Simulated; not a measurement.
# Mn2Cl4, PBE: a self-consistent calculation at fixed positions

Program: an electronic-structure code (development build), plane waves with its own PAW datasets. The cell is a known structure type with other elements put in, at an estimated volume. It was generated, and needn't be a real material.

## Input

Lengths are in Å, energies in eV and positions fractional. Keys for the starting density, mixing and convergence are left out.

```yaml
crystal:
  lattice:
    - [3.74826816, 0.0, 0.0]
    - [-1.87413458, 3.24609769, 0.0]
    - [-3.74826917, 2.16406513, 12.64122528]
  atoms:
    - { symbol: Mn, position: [0.0, 0.0, 0.0] }
    - { symbol: Mn, position: [0.0, 0.0, 0.5] }
    - { symbol: Cl, position: [0.25, 0.75, 0.375] }
    - { symbol: Cl, position: [0.25, 0.75, 0.875] }
    - { symbol: Cl, position: [0.75, 0.25, 0.125] }
    - { symbol: Cl, position: [0.75, 0.25, 0.625] }
kpoints:
  mp_grid: { grid: [6, 6, 2], shift: [0.5, 0.5, 0.5] }
magnetization:
  spin_polarized: true
  magnetic_field: 122.32
scf:
  occupations: { method: fermi_dirac }
hamiltonian:
  pseudopotentials: { kind: paw }
  xc: pbe
basis:
  ecutwfc: 420
```

## Result

- Free energy: -12121.6864 eV per cell, -2020.2811 eV per atom (its zero depends on the PAW datasets)
- Energy extrapolated to zero smearing: -12121.6864 eV per cell
- Valence electrons: 58
- k-points at the start of the run: 36 (the crystal's symmetry wasn't imposed)
- Spin: collinear
- Total spin moment of the cell: about 10.0 μB

Electrons near each atom are the smooth valence density's integral over a sphere (radii in Å: Mn 1.40, Cl 1.28). The spheres may overlap, only waves up to 11 Å⁻¹ are summed, and the values aren't ionic charges. The spin moments are the program's own, from other spheres that don't overlap.

| Atom | Electrons | Spin moment, μB |
|---|---|---|
| Mn 1 | 13.66 | 4.50 |
| Mn 2 | 13.66 | 4.50 |
| Cl 3 | 6.17 | 0.10 |
| Cl 4 | 6.17 | 0.10 |
| Cl 5 | 6.17 | 0.10 |
| Cl 6 | 6.17 | 0.10 |

Long-wave Fourier components of the smooth valence density, as its integral over the cell times exp(-iG·r), in electrons:

| h k l | d, Å | Re | Im |
|---|---|---|---|
| 0 0 2 | 6.321 | 26.7 | 0.00 |
| 0 1 0 | 3.200 | 21.2 | 0.00 |
| 1 -1 -2 | 3.200 | 21.2 | 0.00 |
| 1 0 0 | 3.200 | 21.2 | 0.00 |
| 0 0 4 | 3.160 | 6.16 | 0.00 |
| 0 1 2 | 3.071 | 6.35 | 0.00 |
| 1 -1 0 | 3.071 | 6.35 | 0.00 |
| 1 0 -2 | 3.071 | 6.35 | 0.00 |
| 0 1 -2 | 2.678 | 30.9 | 0.00 |
| 1 -1 -4 | 2.678 | 30.9 | 0.00 |
| 1 0 2 | 2.678 | 30.9 | 0.00 |
| 0 1 4 | 2.466 | 17.9 | 0.00 |
| 1 -1 2 | 2.466 | 17.9 | 0.00 |
| 1 0 -4 | 2.466 | 17.9 | 0.00 |

This state isn't known to be the ground state.
